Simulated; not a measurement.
# TmKS2, r2SCAN: a self-consistent calculation at fixed positions

Program: an electronic-structure code (development build), plane waves with its own PAW datasets. The cell is a known structure type with other elements put in, at an estimated volume. It was generated, and needn't be a real material.

## Input

Lengths are in Å, energies in eV and positions fractional. Keys for the starting density, mixing and convergence are left out.

```yaml
crystal:
  lattice:
    - [3.89936, 0.0, 0.0]
    - [-1.94968, 3.376951, 0.0]
    - [-1.94968, 1.12565, 7.198689]
  atoms:
    - { symbol: Tm, position: [0.5, 0.5, 0.5] }
    - { symbol: K, position: [0.0, 0.0, 0.0] }
    - { symbol: S, position: [0.23369, 0.76631, 0.70107] }
    - { symbol: S, position: [0.76631, 0.23369, 0.29893] }
kpoints:
  mp_grid: { grid: [5, 5, 3], shift: [0.5, 0.5, 0.5] }
magnetization:
  spin_polarized: false
scf:
  occupations: { method: cold, width: 0.0175 }
hamiltonian:
  pseudopotentials: { kind: paw }
  xc: r2scan
basis:
  ecutwfc: 500
```

## Result

- Free energy: -16283.5123 eV per cell, -4070.8781 eV per atom (its zero depends on the PAW datasets)
- Energy extrapolated to zero smearing: -16283.5124 eV per cell
- Valence electrons: 44
- k-points at the start of the run: 24
- Spin: not polarised

Electrons near each atom are the smooth valence density's integral over a sphere (radii in Å: Tm 1.40, K 1.40, S 1.32). The spheres may overlap, only waves up to 11 Å⁻¹ are summed, and the values aren't ionic charges.

| Atom | Electrons |
|---|---|
| Tm 1 | 20.87 |
| K 2 | 7.88 |
| S 3 | 5.44 |
| S 4 | 5.44 |

Long-wave Fourier components of the smooth valence density, as its integral over the cell times exp(-iG·r), in electrons:

| h k l | d, Å | Re | Im |
|---|---|---|---|
| 0 0 1 | 7.199 | -16.5 | 0.00 |
| 0 0 2 | 3.599 | 17.3 | 0.00 |
| 1 0 0 | 3.336 | -10.4 | 0.00 |
| 1 -1 -1 | 3.336 | -10.4 | 0.00 |
| 0 1 0 | 3.336 | -10.4 | 0.00 |
| 1 0 -1 | 3.223 | 15.8 | 0.00 |
| 1 -1 0 | 3.223 | 15.8 | 0.00 |
| 0 1 1 | 3.223 | 15.8 | 0.00 |
| 0 1 -1 | 2.863 | 24.7 | 0.00 |
| 1 0 1 | 2.863 | 24.7 | 0.00 |
| 1 -1 -2 | 2.863 | 24.7 | 0.00 |
| 1 0 -2 | 2.660 | -8.04 | 0.00 |
| 1 -1 1 | 2.660 | -8.04 | 0.00 |
| 0 1 2 | 2.660 | -8.04 | 0.00 |

This state isn't known to be the ground state.
